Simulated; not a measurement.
# Na4ScAs2, a composed functional: a self-consistent calculation at fixed positions

Program: an electronic-structure code (development build), plane waves with its own PAW datasets. The cell is a known structure type with other elements put in, at an estimated volume. It was generated, and needn't be a real material.

## Input

Lengths are in Å, energies in eV and positions fractional. Keys for the starting density, mixing and convergence are left out.

```yaml
crystal:
  lattice:
    - [5.010502, 0.0, 0.0]
    - [-2.505251, 4.339227, 0.0]
    - [0.0, -2.892814, 8.486567]
  atoms:
    - { symbol: Na, position: [0.2075, 0.415, 0.6225] }
    - { symbol: Na, position: [0.7925, 0.585, 0.3775] }
    - { symbol: Sc, position: [0.0, 0.0, 0.0] }
    - { symbol: As, position: [0.0933, 0.1866, 0.2799] }
    - { symbol: As, position: [0.9067, 0.8134, 0.7201] }
    - { symbol: Na, position: [0.4019, 0.8038, 0.2057] }
    - { symbol: Na, position: [0.5981, 0.1962, 0.7943] }
kpoints:
  mp_grid: { grid: [4, 5, 2], shift: [0.0, 0.0, 0.0] }
magnetization:
  spin_polarized: false
scf:
  occupations: { method: fermi_dirac }
  lower_state_search: "off"
hamiltonian:
  pseudopotentials: { kind: paw }
  xc: { exchange: r2scan, correlation: pbesol }
basis:
  ecutwfc: 500
```

## Result

- Free energy: -17849.5766 eV per cell, -2549.9395 eV per atom (its zero depends on the PAW datasets)
- Energy extrapolated to zero smearing: -17849.5481 eV per cell
- Valence electrons: 77
- k-points at the start of the run: 22
- Spin: not polarised

Electrons near each atom are the smooth valence density's integral over a sphere (radii in Å: Na 1.40, Sc 1.40, As 1.40). The spheres may overlap, only waves up to 11 Å⁻¹ are summed, and the values aren't ionic charges.

| Atom | Electrons |
|---|---|
| Na 1 | 8.27 |
| Na 2 | 8.27 |
| Sc 3 | 9.62 |
| As 4 | 14.26 |
| As 5 | 14.26 |
| Na 6 | 8.30 |
| Na 7 | 8.30 |

Long-wave Fourier components of the smooth valence density, as its integral over the cell times exp(-iG·r), in electrons:

| h k l | d, Å | Re | Im |
|---|---|---|---|
| 0 0 1 | 8.487 | -2.92 | 0.00 |
| 0 1 -1 | 4.277 | 20.4 | 0.00 |
| 1 0 0 | 4.277 | 20.4 | 0.00 |
| 1 -1 0 | 4.277 | 20.4 | 0.00 |
| 0 0 2 | 4.243 | -27.4 | 0.00 |
| 1 0 -1 | 4.107 | 9.33 | 0.00 |
| 1 -1 1 | 4.107 | 9.32 | 0.00 |
| 0 1 0 | 4.107 | 9.35 | 0.00 |
| 0 1 -2 | 3.585 | -12.9 | 0.00 |
| 1 0 1 | 3.585 | -12.9 | 0.00 |
| 1 -1 -1 | 3.585 | -12.9 | 0.00 |
| 0 1 1 | 3.303 | 12.8 | 0.00 |
| 1 0 -2 | 3.303 | 12.8 | 0.00 |
| 1 -1 2 | 3.303 | 12.8 | 0.00 |

This state isn't known to be the ground state.
